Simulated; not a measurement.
# FeTi2Se4Lu2Br2F2, r2SCAN: a self-consistent calculation at fixed positions

Program: an electronic-structure code (development build), plane waves with its own PAW datasets. The cell is a stack of two films. It was generated, and needn't be a real material.

## Input

Lengths are in Å, energies in eV and positions fractional. Keys for the starting density, mixing and convergence are left out.

```yaml
crystal:
  lattice:
    - [3.81224, 0.030636, 0.050983]
    - [0.051713, 6.506648, -0.127046]
    - [0.140353, -0.207199, 10.977008]
  atoms:
    - { symbol: Fe, position: [0.53634, 0.293805, 0.437801] }
    - { symbol: Ti, position: [0.55186, 0.305705, 0.19596] }
    - { symbol: Ti, position: [0.03708, 0.801729, 0.187032] }
    - { symbol: Se, position: [0.556132, 0.63319, 0.059727] }
    - { symbol: Se, position: [0.046981, 0.45239, 0.311462] }
    - { symbol: Se, position: [0.058853, 0.150666, 0.066404] }
    - { symbol: Se, position: [0.575601, 0.96455, 0.308781] }
    - { symbol: Lu, position: [0.898151, 0.029113, 0.875289] }
    - { symbol: Lu, position: [0.430179, 0.638494, 0.653735] }
    - { symbol: Br, position: [0.90306, 0.479517, 0.877952] }
    - { symbol: Br, position: [0.416475, 0.190801, 0.661617] }
    - { symbol: F, position: [0.417943, 0.835772, 0.876765] }
    - { symbol: F, position: [0.91411, 0.83915, 0.647283] }
kpoints:
  mp_grid: { grid: [5, 3, 2], shift: [0.0, 0.0, 0.0] }
magnetization:
  spin_polarized: false
scf:
  occupations: { method: fermi_dirac, width: 0.0669 }
  lower_state_search: "off"
hamiltonian:
  pseudopotentials: { kind: paw }
  xc: r2scan
basis:
  ecutwfc: 500
```

## Result

- Free energy: -68110.3992 eV per cell, -5239.2615 eV per atom (its zero depends on the PAW datasets)
- Energy extrapolated to zero smearing: -68110.3365 eV per cell
- Valence electrons: 182
- k-points at the start of the run: 16
- Spin: not polarised

Electrons near each atom are the smooth valence density's integral over a sphere (radii in Å: Fe 1.40, Ti 1.40, Se 1.40, Lu 1.40, Br 1.40, F 0.96). The spheres may overlap, only waves up to 11 Å⁻¹ are summed, and the values aren't ionic charges.

| Atom | Electrons |
|---|---|
| Fe 1 | 15.39 |
| Ti 2 | 11.08 |
| Ti 3 | 10.88 |
| Se 4 | 15.24 |
| Se 5 | 15.26 |
| Se 6 | 15.50 |
| Se 7 | 15.24 |
| Lu 8 | 22.94 |
| Lu 9 | 22.59 |
| Br 10 | 6.21 |
| Br 11 | 6.14 |
| F 12 | 6.74 |
| F 13 | 6.72 |

Long-wave Fourier components of the smooth valence density, as its integral over the cell times exp(-iG·r), in electrons:

| h k l | d, Å | Re | Im |
|---|---|---|---|
| 0 0 1 | 10.968 | 16.3 | -10.9 |
| 0 1 0 | 6.502 | 5.61 | 2.01 |
| 0 1 -1 | 5.691 | 42.6 | -4.49 |
| 0 1 1 | 5.501 | -0.35 | 11.7 |
| 0 0 2 | 5.484 | -16.7 | -1.77 |
| 0 1 -2 | 4.274 | -24.9 | -36.2 |
| 0 1 2 | 4.114 | 22.5 | 10.5 |
| 1 0 0 | 3.811 | -13.7 | 9.36 |
| 0 0 3 | 3.656 | 19.3 | 11.1 |
| 1 0 1 | 3.630 | 30.7 | 7.96 |
| 1 0 -1 | 3.570 | 26.7 | 7.52 |
| 1 1 0 | 3.312 | 26.9 | 4.36 |
| 1 -1 0 | 3.264 | 17.8 | 24.0 |
| 0 2 0 | 3.251 | 2.34 | -10.2 |

This state isn't known to be the ground state.
